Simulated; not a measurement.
# Sr3LaZn4As6, PBE: a self-consistent calculation at fixed positions

Program: an electronic-structure code (development build), plane waves with its own PAW datasets. The cell is a crystal's, with a point defect. It was generated, and needn't be a real material.

## Input

Lengths are in Å, energies in eV and positions fractional. Keys for the starting density, mixing and convergence are left out.

```yaml
crystal:
  lattice:
    - [0.016629, 4.344523, 0.019377]
    - [8.599605, -2.140733, 0.03234]
    - [-1.139004, 2.124559, -9.777625]
  atoms:
    - { symbol: Sr, position: [0.260439, 0.871818, 0.347319] }
    - { symbol: Sr, position: [0.735531, 0.125348, 0.654033] }
    - { symbol: La, position: [0.403971, 0.741837, 0.953616] }
    - { symbol: Sr, position: [0.615617, 0.274191, 0.058525] }
    - { symbol: Zn, position: [0.045961, 0.75212, 0.692821] }
    - { symbol: Zn, position: [0.948064, 0.247516, 0.313818] }
    - { symbol: Zn, position: [0.415163, 0.472453, 0.65547] }
    - { symbol: Zn, position: [0.608786, 0.520384, 0.33193] }
    - { symbol: As, position: [0.076037, 0.032509, 0.876287] }
    - { symbol: As, position: [0.937977, 0.981955, 0.120558] }
    - { symbol: As, position: [0.134383, 0.503201, 0.200325] }
    - { symbol: As, position: [0.854359, 0.503552, 0.798612] }
    - { symbol: As, position: [0.372575, 0.22754, 0.459644] }
    - { symbol: As, position: [0.625224, 0.774208, 0.545101] }
kpoints:
  mp_grid: { grid: [4, 2, 2], shift: [0.0, 0.5, 0.5] }
magnetization:
  spin_polarized: false
scf:
  occupations: { method: fermi_dirac }
  lower_state_search: "off"
hamiltonian:
  pseudopotentials: { kind: paw }
  xc: pbe
basis:
  ecutwfc: 420
```

## Result

- Free energy: -59305.9640 eV per cell, -4236.1403 eV per atom (its zero depends on the PAW datasets)
- Energy extrapolated to zero smearing: -59305.8971 eV per cell
- Valence electrons: 179
- k-points at the start of the run: 8
- Spin: not polarised

Electrons near each atom are the smooth valence density's integral over a sphere (radii in Å: Sr 1.40, La 1.40, Zn 1.40, As 1.40). The spheres may overlap, only waves up to 11 Å⁻¹ are summed, and the values aren't ionic charges.

| Atom | Electrons |
|---|---|
| Sr 1 | 8.05 |
| Sr 2 | 8.05 |
| La 3 | 8.11 |
| Sr 4 | 8.02 |
| Zn 5 | 11.21 |
| Zn 6 | 11.18 |
| Zn 7 | 11.11 |
| Zn 8 | 11.15 |
| As 9 | 14.01 |
| As 10 | 14.03 |
| As 11 | 14.15 |
| As 12 | 14.12 |
| As 13 | 14.10 |
| As 14 | 14.06 |

Long-wave Fourier components of the smooth valence density, as its integral over the cell times exp(-iG·r), in electrons:

| h k l | d, Å | Re | Im |
|---|---|---|---|
| 0 0 1 | 9.781 | -11.4 | -0.05 |
| 0 1 0 | 8.544 | -7.86 | -0.35 |
| 0 1 -1 | 6.860 | 28.2 | -0.21 |
| 0 1 1 | 6.080 | -6.90 | 1.77 |
| 0 0 2 | 4.891 | -15.7 | -1.65 |
| 0 1 -2 | 4.485 | 18.0 | -1.59 |
| 0 2 0 | 4.272 | 10.5 | -0.76 |
| 1 0 0 | 4.155 | 12.1 | 1.71 |
| 1 -1 1 | 4.128 | 7.21 | 2.33 |
| 0 2 -1 | 4.102 | 23.0 | -0.66 |
| 1 -1 0 | 4.092 | 17.7 | -2.55 |
| 1 0 1 | 4.090 | 21.3 | -1.26 |
| 0 1 2 | 4.039 | 38.4 | 0.04 |
| 0 2 1 | 3.752 | 39.6 | -2.09 |

This state isn't known to be the ground state.
